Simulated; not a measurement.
# Ru3TmB2, PBE: a self-consistent calculation at fixed positions

Program: an electronic-structure code (development build), plane waves with its own PAW datasets. The cell is strained, with displaced atoms. It was generated, and needn't be a real material.

## Input

Lengths are in Å, energies in eV and positions fractional. Keys for the starting density, mixing and convergence are left out.

```yaml
crystal:
  lattice:
    - [2.774414, 4.667176, -0.008091]
    - [-2.666375, 4.6048, 0.014831]
    - [-0.012643, 0.002146, 2.860194]
  atoms:
    - { symbol: Ru, position: [0.526577, 0.506264, 0.59555], spin: 2.0 }
    - { symbol: Ru, position: [0.501196, 0.973621, 0.611762], spin: -2.0 }
    - { symbol: Ru, position: [0.067209, 0.447838, 0.550152], spin: 2.0 }
    - { symbol: Tm, position: [0.999983, 0.967731, 0.019422], spin: -2.0 }
    - { symbol: B, position: [0.33535, 0.284453, 0.980243] }
    - { symbol: B, position: [0.665849, 0.667769, 0.087149] }
kpoints:
  mp_grid: { grid: [4, 4, 6], shift: [0.5, 0.5, 0.0] }
magnetization:
  spin_polarized: true
scf:
  occupations: { method: fermi_dirac, width: 0.0735 }
hamiltonian:
  pseudopotentials: { kind: paw }
  xc: pbe
basis:
  ecutwfc: 420
```

## Result

- Free energy: -30858.5100 eV per cell, -5143.0850 eV per atom (its zero depends on the PAW datasets)
- Energy extrapolated to zero smearing: -30858.4344 eV per cell
- Valence electrons: 77
- k-points at the start of the run: 48
- Spin: collinear
- Total spin moment of the cell: about -1.6 μB

Electrons near each atom are the smooth valence density's integral over a sphere (radii in Å: Ru 1.40, Tm 1.40, B 1.15). The spheres may overlap, only waves up to 11 Å⁻¹ are summed, and the values aren't ionic charges. The spin moments are the program's own, from other spheres that don't overlap.

| Atom | Electrons | Spin moment, μB |
|---|---|---|
| Ru 1 | 15.82 | -0.04 |
| Ru 2 | 16.25 | -0.03 |
| Ru 3 | 15.95 | -0.03 |
| Tm 4 | 21.06 | -1.47 |
| B 5 | 4.21 | 0.00 |
| B 6 | 3.63 | 0.00 |

Long-wave Fourier components of the smooth valence density, as its integral over the cell times exp(-iG·r), in electrons:

| h k l | d, Å | Re | Im |
|---|---|---|---|
| 1 0 0 | 4.740 | 3.14 | -3.07 |
| 0 1 0 | 4.645 | 4.90 | 2.10 |
| 1 1 0 | 4.635 | 3.20 | 0.03 |
| 0 0 1 | 2.860 | -5.77 | 11.8 |
| 1 -1 0 | 2.720 | 10.4 | 3.17 |
| 2 1 0 | 2.714 | 9.63 | 12.3 |
| 1 2 0 | 2.660 | 7.26 | 7.81 |
| 1 0 -1 | 2.456 | 17.5 | 10.5 |
| 0 1 1 | 2.444 | 21.0 | 0.53 |
| 1 0 1 | 2.442 | 19.0 | -6.84 |
| 1 1 1 | 2.436 | 20.3 | -0.35 |
| 1 1 -1 | 2.432 | 17.8 | 8.80 |
| 0 1 -1 | 2.427 | 19.4 | 6.71 |
| 2 0 0 | 2.370 | 31.8 | -8.25 |

This state isn't known to be the ground state. An open f shell has many self-consistent states, and a run often ends in a higher one.
